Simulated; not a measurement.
# Pd3Ge3Lu3, r2SCAN: a self-consistent calculation at fixed positions

Program: an electronic-structure code (development build), plane waves with its own PAW datasets. The cell is a known structure type with other elements put in, then strained and with its atoms displaced. It was generated, and needn't be a real material.

## Input

Lengths are in Å, energies in eV and positions fractional. Keys for the starting density, mixing and convergence are left out.

```yaml
crystal:
  lattice:
    - [3.475294, 5.747322, -0.084339]
    - [-3.52714, 5.777255, 0.107379]
    - [-0.113065, 0.007845, 4.102695]
  atoms:
    - { symbol: Pd, position: [0.230385, 0.757423, 0.450127] }
    - { symbol: Pd, position: [0.754945, 0.014558, 0.476923] }
    - { symbol: Pd, position: [0.967618, 0.278755, 0.476898] }
    - { symbol: Ge, position: [0.965455, 0.00998, 0.041225] }
    - { symbol: Ge, position: [0.328651, 0.331422, 0.486658] }
    - { symbol: Ge, position: [0.675207, 0.647944, 0.490884] }
    - { symbol: Lu, position: [0.594055, 0.414021, 0.98893] }
    - { symbol: Lu, position: [0.437198, 0.006942, 0.972566] }
    - { symbol: Lu, position: [0.990749, 0.600281, 0.997201] }
kpoints:
  mp_grid: { grid: [3, 3, 5], shift: [0.0, 0.0, 0.0] }
magnetization:
  spin_polarized: true
  magnetic_field: 60.68
scf:
  occupations: { method: fermi_dirac }
hamiltonian:
  pseudopotentials: { kind: paw }
  xc: r2scan
basis:
  ecutwfc: 500
```

## Result

- Free energy: -78104.7030 eV per cell, -8678.3003 eV per atom (its zero depends on the PAW datasets)
- Energy extrapolated to zero smearing: -78104.6306 eV per cell
- Valence electrons: 171
- k-points at the start of the run: 23
- Spin: collinear, with every site's spin moment under 0.01 μB

Electrons near each atom are the smooth valence density's integral over a sphere (radii in Å: Pd 1.40, Ge 1.40, Lu 1.40). The spheres may overlap, only waves up to 11 Å⁻¹ are summed, and the values aren't ionic charges.

| Atom | Electrons |
|---|---|
| Pd 1 | 17.42 |
| Pd 2 | 17.57 |
| Pd 3 | 17.51 |
| Ge 4 | 13.42 |
| Ge 5 | 13.26 |
| Ge 6 | 13.36 |
| Lu 7 | 22.97 |
| Lu 8 | 22.86 |
| Lu 9 | 22.93 |

Long-wave Fourier components of the smooth valence density, as its integral over the cell times exp(-iG·r), in electrons:

| h k l | d, Å | Re | Im |
|---|---|---|---|
| 0 1 0 | 6.002 | -2.25 | -2.20 |
| 1 0 0 | 5.957 | 1.90 | 11.3 |
| 1 1 0 | 5.762 | 0.97 | 5.62 |
| 0 0 1 | 4.098 | 6.43 | -7.82 |
| 1 -1 0 | 3.497 | -10.7 | -12.5 |
| 0 1 1 | 3.464 | 0.01 | 0.39 |
| 1 0 -1 | 3.449 | -7.61 | 11.3 |
| 1 2 0 | 3.379 | -6.36 | -0.62 |
| 2 1 0 | 3.355 | 6.12 | 14.0 |
| 1 1 1 | 3.345 | -6.01 | -3.94 |
| 1 1 -1 | 3.334 | -9.71 | 12.0 |
| 0 1 -1 | 3.310 | -4.13 | 3.83 |
| 1 0 1 | 3.308 | -9.11 | -4.57 |
| 0 2 0 | 3.001 | 21.0 | -1.80 |

This state isn't known to be the ground state.
